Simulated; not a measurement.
# Sb2Pd, PBE: a self-consistent calculation at fixed positions

Program: an electronic-structure code (development build), plane waves with its own PAW datasets. The cell is a known structure type with other elements put in, then strained and with its atoms displaced. It was generated, and needn't be a real material.

## Input

Lengths are in Å, energies in eV and positions fractional. Keys for the starting density, mixing and convergence are left out.

```yaml
crystal:
  lattice:
    - [-0.062412, 3.384408, 3.44402]
    - [3.311196, 0.049077, 3.332531]
    - [3.325767, 3.28749, 0.034506]
  atoms:
    - { symbol: Sb, position: [0.501589, 0.501803, 0.49299] }
    - { symbol: Pd, position: [0.261954, 0.251574, 0.259007] }
    - { symbol: Sb, position: [0.023069, 0.010768, 0.986331] }
kpoints:
  mp_grid: { grid: [5, 5, 5], shift: [0.0, 0.0, 0.5] }
magnetization:
  spin_polarized: false
scf:
  occupations: { method: gaussian, width: 0.0797 }
  lower_state_search: "off"
hamiltonian:
  pseudopotentials: { kind: paw }
  xc: pbe
basis:
  ecutwfc: 420
```

## Result

- Free energy: -19942.5738 eV per cell, -6647.5246 eV per atom (its zero depends on the PAW datasets)
- Energy extrapolated to zero smearing: -19942.5704 eV per cell
- Valence electrons: 48
- k-points at the start of the run: 63
- Spin: not polarised

Electrons near each atom are the smooth valence density's integral over a sphere (radii in Å: Sb 1.40, Pd 1.40). The spheres may overlap, only waves up to 11 Å⁻¹ are summed, and the values aren't ionic charges.

| Atom | Electrons |
|---|---|
| Sb 1 | 13.00 |
| Pd 2 | 17.28 |
| Sb 3 | 13.00 |

Long-wave Fourier components of the smooth valence density, as its integral over the cell times exp(-iG·r), in electrons:

| h k l | d, Å | Re | Im |
|---|---|---|---|
| 1 0 0 | 3.965 | -1.15 | -15.3 |
| 1 1 1 | 3.868 | 1.86 | 12.0 |
| 0 0 1 | 3.814 | -0.80 | -13.2 |
| 0 1 0 | 3.793 | -0.16 | -14.2 |
| 1 1 0 | 3.368 | 6.47 | -1.17 |
| 0 1 1 | 3.349 | 6.64 | 1.33 |
| 1 0 1 | 3.309 | 6.64 | 1.41 |
| 2 1 1 | 2.413 | 23.4 | -3.89 |
| 1 0 -1 | 2.402 | 23.5 | -2.19 |
| 1 -1 0 | 2.370 | 23.4 | -1.14 |
| 1 2 1 | 2.349 | 22.9 | -2.66 |
| 1 1 2 | 2.338 | 22.8 | -1.63 |
| 0 1 -1 | 2.311 | 22.6 | -1.00 |
| 2 1 0 | 2.067 | 0.84 | 5.66 |

This state isn't known to be the ground state.
